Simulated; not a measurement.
# HgAs2O6, PBE: a self-consistent calculation at fixed positions

Program: an electronic-structure code (development build), plane waves with its own PAW datasets. The cell is strained, with displaced atoms. It was generated, and needn't be a real material.

## Input

Lengths are in Å, energies in eV and positions fractional. Keys for the starting density, mixing and convergence are left out.

```yaml
crystal:
  lattice:
    - [4.64733, 0.109508, -0.03223]
    - [-2.228829, 4.115971, -0.053691]
    - [-0.033128, -0.082851, 4.956237]
  atoms:
    - { symbol: Hg, position: [0.963911, 0.98223, 0.017101] }
    - { symbol: As, position: [0.351742, 0.667172, 0.517428] }
    - { symbol: As, position: [0.654412, 0.340645, 0.503652] }
    - { symbol: O, position: [0.47895, 0.013335, 0.301727] }
    - { symbol: O, position: [0.005461, 0.363968, 0.286526] }
    - { symbol: O, position: [0.600769, 0.634938, 0.29827] }
    - { symbol: O, position: [0.012457, 0.614889, 0.711179] }
    - { symbol: O, position: [0.622556, 0.002538, 0.718183] }
    - { symbol: O, position: [0.429665, 0.38533, 0.703384] }
kpoints:
  mp_grid: { grid: [4, 4, 4], shift: [0.5, 0.0, 0.5] }
magnetization:
  spin_polarized: false
scf:
  occupations: { method: fermi_dirac }
  lower_state_search: "off"
hamiltonian:
  pseudopotentials: { kind: paw }
  xc: pbe
basis:
  ecutwfc: 420
```

## Result

- Free energy: -26919.7220 eV per cell, -2991.0802 eV per atom (its zero depends on the PAW datasets)
- Energy extrapolated to zero smearing: -26919.7220 eV per cell
- Valence electrons: 86
- k-points at the start of the run: 32
- Spin: not polarised

Electrons near each atom are the smooth valence density's integral over a sphere (radii in Å: Hg 1.40, As 1.40, O 0.95). The spheres may overlap, only waves up to 11 Å⁻¹ are summed, and the values aren't ionic charges.

| Atom | Electrons |
|---|---|
| Hg 1 | 18.51 |
| As 2 | 17.14 |
| As 3 | 17.68 |
| O 4 | 5.95 |
| O 5 | 5.75 |
| O 6 | 5.98 |
| O 7 | 5.81 |
| O 8 | 5.88 |
| O 9 | 6.14 |

Long-wave Fourier components of the smooth valence density, as the integral over the cell of the density times exp(-iG·r), in electrons:

| h k l | d, Å | Re | Im |
|---|---|---|---|
| 0 0 1 | 4.954 | -16.8 | 0.00 |
| 0 1 0 | 4.166 | -1.01 | 1.43 |
| 1 0 0 | 4.138 | -5.95 | 6.87 |
| 1 -1 0 | 3.979 | -0.23 | 4.66 |
| 0 1 -1 | 3.241 | 25.8 | 4.01 |
| 1 0 -1 | 3.220 | 24.9 | 3.60 |
| 0 1 1 | 3.138 | 23.2 | -1.40 |
| 1 0 1 | 3.134 | 28.4 | 0.47 |
| 1 -1 1 | 3.110 | 25.1 | -0.56 |
| 1 -1 -1 | 3.095 | 17.9 | 2.83 |
| 0 0 2 | 2.477 | 7.39 | -3.69 |
| 1 1 0 | 2.433 | 16.6 | 4.86 |
| 1 -2 0 | 2.337 | 16.1 | 1.77 |
| 2 -1 0 | 2.322 | 16.4 | 2.51 |

This state isn't known to be the ground state.
